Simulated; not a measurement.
# KTa2Te6, a composed functional: a self-consistent calculation at fixed positions

Program: an electronic-structure code (development build), plane waves with its own PAW datasets. The cell is a known structure type with other elements put in, at an estimated volume. It was generated, and needn't be a real material.

## Input

Lengths are in Å, energies in eV and positions fractional. Keys for the starting density, mixing and convergence are left out.

```yaml
crystal:
  lattice:
    - [0.0, 5.73727, 0.0]
    - [4.192828, 0.0, 0.0]
    - [2.096414, 2.868635, -11.193129]
  atoms:
    - { symbol: K, position: [0.0, 0.0, 0.0] }
    - { symbol: Ta, position: [0.32085, 0.82085, 0.3583] }
    - { symbol: Ta, position: [0.67915, 0.17915, 0.6417] }
    - { symbol: Te, position: [0.2264, 0.2264, 0.5472] }
    - { symbol: Te, position: [0.7736, 0.7736, 0.4528] }
    - { symbol: Te, position: [0.6378, 0.39514, 0.20972] }
    - { symbol: Te, position: [0.15248, 0.39514, 0.20972] }
    - { symbol: Te, position: [0.3622, 0.60486, 0.79028] }
    - { symbol: Te, position: [0.84752, 0.60486, 0.79028] }
kpoints:
  mp_grid: { grid: [3, 5, 2], shift: [0.5, 0.5, 0.0] }
magnetization:
  spin_polarized: false
scf:
  occupations: { method: fermi_dirac }
  lower_state_search: "off"
hamiltonian:
  pseudopotentials: { kind: paw }
  xc:
    exchange: { pbe: { weight: 1.0, kappa: 0.611, mu: 0.1781 } }
    correlation: { pbe: { weight: 1.0, beta: 0.0326 } }
basis:
  ecutwfc: 420
```

## Result

- Free energy: -63066.2466 eV per cell, -7007.3607 eV per atom (its zero depends on the PAW datasets)
- Energy extrapolated to zero smearing: -63066.1609 eV per cell
- Valence electrons: 131
- k-points at the start of the run: 16
- Spin: not polarised

Electrons near each atom are the smooth valence density's integral over a sphere (radii in Å: K 1.40, Ta 1.40, Te 1.40). The spheres may overlap, only waves up to 11 Å⁻¹ are summed, and the values aren't ionic charges.

| Atom | Electrons |
|---|---|
| K 1 | 7.85 |
| Ta 2 | 10.88 |
| Ta 3 | 10.88 |
| Te 4 | 14.12 |
| Te 5 | 14.12 |
| Te 6 | 14.20 |
| Te 7 | 14.20 |
| Te 8 | 14.20 |
| Te 9 | 14.20 |

Long-wave Fourier components of the smooth valence density, as its integral over the cell times exp(-iG·r), in electrons:

| h k l | d, Å | Re | Im |
|---|---|---|---|
| 0 0 1 | 11.193 | -20.9 | 0.00 |
| 0 0 2 | 5.597 | -21.7 | 0.00 |
| 1 0 0 | 5.558 | 0.30 | 0.00 |
| 1 0 1 | 5.558 | 0.30 | 0.00 |
| 1 0 -1 | 4.548 | 14.9 | 0.00 |
| 1 0 2 | 4.548 | 14.9 | 0.00 |
| 0 1 0 | 4.121 | -20.0 | 0.00 |
| 0 1 1 | 4.121 | -20.0 | 0.00 |
| 0 0 3 | 3.731 | -24.2 | 0.00 |
| 0 1 2 | 3.655 | -1.78 | 0.00 |
| 0 1 -1 | 3.655 | -1.78 | 0.00 |
| 1 0 -2 | 3.530 | 9.89 | 0.00 |
| 1 0 3 | 3.530 | 9.89 | 0.00 |
| 1 1 1 | 3.385 | 13.4 | 0.00 |

This state isn't known to be the ground state.
